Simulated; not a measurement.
# Cl4Se4Nb2, PBE: a self-consistent calculation at fixed positions

Program: an electronic-structure code (development build), plane waves with its own PAW datasets. The cell is strained, with displaced atoms. It was generated, and needn't be a real material.

## Input

Lengths are in Å, energies in eV and positions fractional. Keys for the starting density, mixing and convergence are left out.

```yaml
crystal:
  lattice:
    - [6.319914, 0.023417, -0.041802]
    - [-3.134572, 5.44108, 0.060648]
    - [-2.667289, 1.740344, 6.417371]
  atoms:
    - { symbol: Cl, position: [0.592764, 0.359004, 0.208925] }
    - { symbol: Cl, position: [0.423835, 0.643865, 0.75434] }
    - { symbol: Se, position: [0.927747, 0.115634, 0.6596] }
    - { symbol: Se, position: [0.08344, 0.897401, 0.32883] }
    - { symbol: Cl, position: [0.172346, 0.51801, 0.234668] }
    - { symbol: Cl, position: [0.836152, 0.482763, 0.784581] }
    - { symbol: Se, position: [0.250423, 0.044411, 0.861045] }
    - { symbol: Se, position: [0.709432, 0.951869, 0.156559] }
    - { symbol: Nb, position: [0.130389, 0.230758, 0.012272] }
    - { symbol: Nb, position: [0.903531, 0.743294, 0.995381] }
kpoints:
  mp_grid: { grid: [4, 4, 3], shift: [0.0, 0.0, 0.5] }
magnetization:
  spin_polarized: false
scf:
  occupations: { method: fermi_dirac }
  lower_state_search: "off"
hamiltonian:
  pseudopotentials: { kind: paw }
  xc: pbe
basis:
  ecutwfc: 420
```

## Result

- Free energy: -35305.7416 eV per cell, -3530.5742 eV per atom (its zero depends on the PAW datasets)
- Energy extrapolated to zero smearing: -35305.7398 eV per cell
- Valence electrons: 118
- k-points at the start of the run: 26
- Spin: not polarised

Electrons near each atom are the smooth valence density's integral over a sphere (radii in Å: Cl 1.28, Se 1.40, Nb 1.40). The spheres may overlap, only waves up to 11 Å⁻¹ are summed, and the values aren't ionic charges.

| Atom | Electrons |
|---|---|
| Cl 1 | 6.27 |
| Cl 2 | 6.21 |
| Se 3 | 15.29 |
| Se 4 | 15.23 |
| Cl 5 | 6.27 |
| Cl 6 | 6.28 |
| Se 7 | 15.64 |
| Se 8 | 14.99 |
| Nb 9 | 11.63 |
| Nb 10 | 11.67 |

Long-wave Fourier components of the smooth valence density, as its integral over the cell times exp(-iG·r), in electrons:

| h k l | d, Å | Re | Im |
|---|---|---|---|
| 0 0 1 | 6.387 | 28.1 | -1.90 |
| 1 0 0 | 5.351 | 32.3 | -2.57 |
| 0 1 0 | 5.249 | 30.6 | -0.35 |
| 1 -1 -1 | 5.150 | 11.6 | -7.91 |
| 1 -1 0 | 4.859 | 23.4 | -1.82 |
| 0 1 1 | 4.732 | 15.9 | -1.94 |
| 1 0 -1 | 4.641 | -5.51 | -3.86 |
| 1 0 1 | 3.715 | 5.16 | 0.46 |
| 0 1 -1 | 3.604 | -8.80 | 1.53 |
| 1 -1 -2 | 3.490 | -33.2 | -5.07 |
| 1 -1 1 | 3.227 | 6.13 | -3.01 |
| 0 0 2 | 3.193 | -17.3 | -1.54 |
| 1 1 0 | 3.161 | 8.43 | -3.05 |
| 2 -1 -1 | 3.152 | 7.84 | -8.10 |

This state isn't known to be the ground state.
